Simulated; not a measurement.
# SbNa2Ce2, PBE: a self-consistent calculation at fixed positions

Program: an electronic-structure code (development build), plane waves with its own PAW datasets. The cell is disordered. It was generated, and needn't be a real material.

## Input

Lengths are in Å, energies in eV and positions fractional. Keys for the starting density, mixing and convergence are left out.

```yaml
crystal:
  lattice:
    - [5.271454, -0.344114, 0.498088]
    - [0.424633, 4.596154, 0.920855]
    - [1.658055, -0.702714, 5.777766]
  atoms:
    - { symbol: Sb, position: [0.536491, 0.292444, 0.094535] }
    - { symbol: Na, position: [0.332653, 0.98272, 0.509545] }
    - { symbol: Na, position: [0.450305, 0.823084, 0.912032] }
    - { symbol: Ce, position: [0.856421, 0.757836, 0.153516] }
    - { symbol: Ce, position: [0.949046, 0.478089, 0.635172] }
kpoints:
  mp_grid: { grid: [4, 4, 3], shift: [0.0, 0.0, 0.5] }
magnetization:
  spin_polarized: false
scf:
  occupations: { method: fermi_dirac }
  lower_state_search: "off"
hamiltonian:
  pseudopotentials: { kind: paw }
  xc: pbe
basis:
  ecutwfc: 420
```

## Result

- Free energy: -22605.9772 eV per cell, -4521.1954 eV per atom (its zero depends on the PAW datasets)
- Energy extrapolated to zero smearing: -22605.6877 eV per cell
- Valence electrons: 57
- k-points at the start of the run: 26
- Spin: not polarised

Electrons near each atom are the smooth valence density's integral over a sphere (radii in Å: Sb 1.40, Na 1.40, Ce 1.40). The spheres may overlap, only waves up to 11 Å⁻¹ are summed, and the values aren't ionic charges.

| Atom | Electrons |
|---|---|
| Sb 1 | 13.38 |
| Na 2 | 8.55 |
| Na 3 | 8.61 |
| Ce 4 | 9.48 |
| Ce 5 | 9.43 |

Long-wave Fourier components of the smooth valence density, as its integral over the cell times exp(-iG·r), in electrons:

| h k l | d, Å | Re | Im |
|---|---|---|---|
| 0 0 1 | 5.602 | 8.53 | -2.98 |
| 1 0 0 | 4.931 | -10.3 | 2.67 |
| 0 1 0 | 4.684 | 0.59 | 3.09 |
| 1 0 1 | 4.642 | -7.76 | 12.7 |
| 0 1 1 | 3.760 | -5.92 | -0.86 |
| 0 1 -1 | 3.447 | 0.87 | 1.14 |
| 1 1 1 | 3.440 | 20.4 | 7.87 |
| 1 1 0 | 3.411 | -8.27 | -3.37 |
| 1 -1 0 | 3.381 | -9.38 | -14.6 |
| 1 -1 1 | 3.170 | -3.35 | -9.06 |
| 1 0 -1 | 3.169 | -15.7 | 4.53 |
| 1 0 2 | 2.943 | -3.18 | -11.0 |
| 0 0 2 | 2.801 | 10.4 | -10.3 |
| 1 -1 -1 | 2.680 | 12.1 | 9.35 |

This state isn't known to be the ground state.
